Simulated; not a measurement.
# Cl6Sc2, r2SCAN: a self-consistent calculation at fixed positions

Program: an electronic-structure code (development build), plane waves with its own PAW datasets. The cell is a known structure type with other elements put in, then strained and with its atoms displaced. It was generated, and needn't be a real material.

## Input

Lengths are in Å, energies in eV and positions fractional. Keys for the starting density, mixing and convergence are left out.

```yaml
crystal:
  lattice:
    - [6.425544, -0.018014, -0.006246]
    - [-3.228373, 5.560048, -0.004588]
    - [-0.00467, -0.006657, 4.781861]
  atoms:
    - { symbol: Cl, position: [0.821366, 0.664468, 0.244284] }
    - { symbol: Cl, position: [0.174691, 0.840794, 0.755645] }
    - { symbol: Cl, position: [0.33534, 0.171841, 0.247068] }
    - { symbol: Cl, position: [0.157612, 0.339532, 0.749391] }
    - { symbol: Cl, position: [0.832786, 0.166771, 0.250155] }
    - { symbol: Cl, position: [0.679517, 0.853871, 0.757014] }
    - { symbol: Sc, position: [0.326967, 0.655528, 0.243191] }
    - { symbol: Sc, position: [0.667382, 0.327851, 0.741245] }
kpoints:
  mp_grid: { grid: [3, 3, 4], shift: [0.0, 0.5, 0.0] }
magnetization:
  spin_polarized: false
scf:
  occupations: { method: fermi_dirac }
  lower_state_search: "off"
hamiltonian:
  pseudopotentials: { kind: paw }
  xc: r2scan
basis:
  ecutwfc: 500
```

## Result

- Free energy: -10793.8723 eV per cell, -1349.2340 eV per atom (its zero depends on the PAW datasets)
- Energy extrapolated to zero smearing: -10793.8719 eV per cell
- Valence electrons: 64
- k-points at the start of the run: 19
- Spin: not polarised

Electrons near each atom are the smooth valence density's integral over a sphere (radii in Å: Cl 1.28, Sc 1.40). The spheres may overlap, only waves up to 11 Å⁻¹ are summed, and the values aren't ionic charges.

| Atom | Electrons |
|---|---|
| Cl 1 | 6.18 |
| Cl 2 | 6.18 |
| Cl 3 | 6.19 |
| Cl 4 | 6.19 |
| Cl 5 | 6.20 |
| Cl 6 | 6.19 |
| Sc 7 | 8.89 |
| Sc 8 | 8.89 |

Long-wave Fourier components of the smooth valence density, as the integral over the cell of the density times exp(-iG·r), in electrons:

| h k l | d, Å | Re | Im |
|---|---|---|---|
| 1 -1 0 | 5.575 | -3.35 | 0.94 |
| 0 1 0 | 5.551 | -2.72 | -1.04 |
| 1 0 0 | 5.548 | -2.60 | 0.36 |
| 0 0 1 | 4.782 | 0.59 | -0.01 |
| 1 -1 -1 | 3.630 | -3.93 | 1.75 |
| 1 -1 1 | 3.629 | 4.32 | -0.91 |
| 0 1 -1 | 3.628 | -4.20 | -0.38 |
| 1 0 -1 | 3.628 | 4.50 | -0.96 |
| 0 1 1 | 3.618 | 4.54 | 2.31 |
| 1 0 1 | 3.616 | -4.40 | -0.04 |
| 1 -2 0 | 3.215 | 5.21 | -1.19 |
| 2 -1 0 | 3.213 | 5.20 | 1.13 |
| 1 1 0 | 3.199 | 5.32 | 1.11 |
| 2 -2 0 | 2.787 | -15.4 | -0.38 |

This state isn't known to be the ground state.
